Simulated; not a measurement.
# Zn2W2O8, a composed functional: a self-consistent calculation at fixed positions

Program: an electronic-structure code (development build), plane waves with its own PAW datasets. The cell is strained, with displaced atoms. It was generated, and needn't be a real material.

## Input

Lengths are in Å, energies in eV and positions fractional. Keys for the starting density, mixing and convergence are left out.

```yaml
crystal:
  lattice:
    - [4.59398003, -0.10554866, -0.11311154]
    - [-0.12865267, 5.55047815, 0.03359078]
    - [-0.17198409, 0.03015363, 4.71911488]
  atoms:
    - { symbol: Zn, position: [0.50050273, 0.6829182, 0.25159536] }
    - { symbol: Zn, position: [0.50416144, 0.31386897, 0.75368351] }
    - { symbol: W, position: [0.99332029, 0.17767507, 0.24140115] }
    - { symbol: W, position: [0.00153869, 0.81035991, 0.75498206] }
    - { symbol: O, position: [0.24390328, 0.36150105, 0.39056346] }
    - { symbol: O, position: [0.7558763, 0.34897281, 0.11627217] }
    - { symbol: O, position: [0.76388576, 0.63392406, 0.59456268] }
    - { symbol: O, position: [0.237698, 0.64037692, 0.88358709] }
    - { symbol: O, position: [0.19150729, 0.8916791, 0.48413586] }
    - { symbol: O, position: [0.80159851, 0.89182164, 0.01794234] }
    - { symbol: O, position: [0.79574713, 0.1056125, 0.52357262] }
    - { symbol: O, position: [0.20633292, 0.10673503, 0.97481382] }
kpoints:
  mp_grid: { grid: [4, 3, 4], shift: [0.0, 0.5, 0.5] }
magnetization:
  spin_polarized: false
scf:
  occupations: { method: fermi_dirac }
  lower_state_search: "off"
hamiltonian:
  pseudopotentials: { kind: paw }
  xc: { exchange: r2scan, correlation: pbesol }
basis:
  ecutwfc: 500
```

## Result

- Free energy: -32035.3757 eV per cell, -2669.6146 eV per atom (its zero depends on the PAW datasets)
- Energy extrapolated to zero smearing: -32035.3757 eV per cell
- Valence electrons: 100
- k-points at the start of the run: 24
- Spin: not polarised

Electrons near each atom are the smooth valence density's integral over a sphere (radii in Å: Zn 1.40, W 1.40, O 0.95). The spheres may overlap, only waves up to 11 Å⁻¹ are summed, and the values aren't ionic charges.

| Atom | Electrons |
|---|---|
| Zn 1 | 11.31 |
| Zn 2 | 11.36 |
| W 3 | 16.30 |
| W 4 | 16.80 |
| O 5 | 6.09 |
| O 6 | 6.21 |
| O 7 | 6.17 |
| O 8 | 6.21 |
| O 9 | 6.14 |
| O 10 | 6.15 |
| O 11 | 6.07 |
| O 12 | 6.09 |

Long-wave Fourier components of the smooth valence density, as its integral over the cell times exp(-iG·r), in electrons:

| h k l | d, Å | Re | Im |
|---|---|---|---|
| 0 1 0 | 5.546 | 4.00 | 0.01 |
| 0 0 1 | 4.713 | 0.31 | 0.13 |
| 1 0 0 | 4.583 | 8.15 | 0.64 |
| 1 -1 0 | 3.615 | 17.3 | -0.84 |
| 0 1 1 | 3.610 | -6.11 | -0.78 |
| 0 1 -1 | 3.573 | 7.92 | -0.74 |
| 1 1 0 | 3.456 | 18.5 | 1.32 |
| 1 0 -1 | 3.390 | -0.78 | -0.72 |
| 1 0 1 | 3.191 | 1.15 | -0.04 |
| 1 -1 -1 | 2.947 | -28.2 | 1.21 |
| 1 1 -1 | 2.841 | 27.4 | 0.72 |
| 1 -1 1 | 2.796 | 27.2 | -0.67 |
| 0 2 0 | 2.773 | -19.5 | -1.02 |
| 1 1 1 | 2.737 | -26.1 | -0.24 |

This state isn't known to be the ground state.
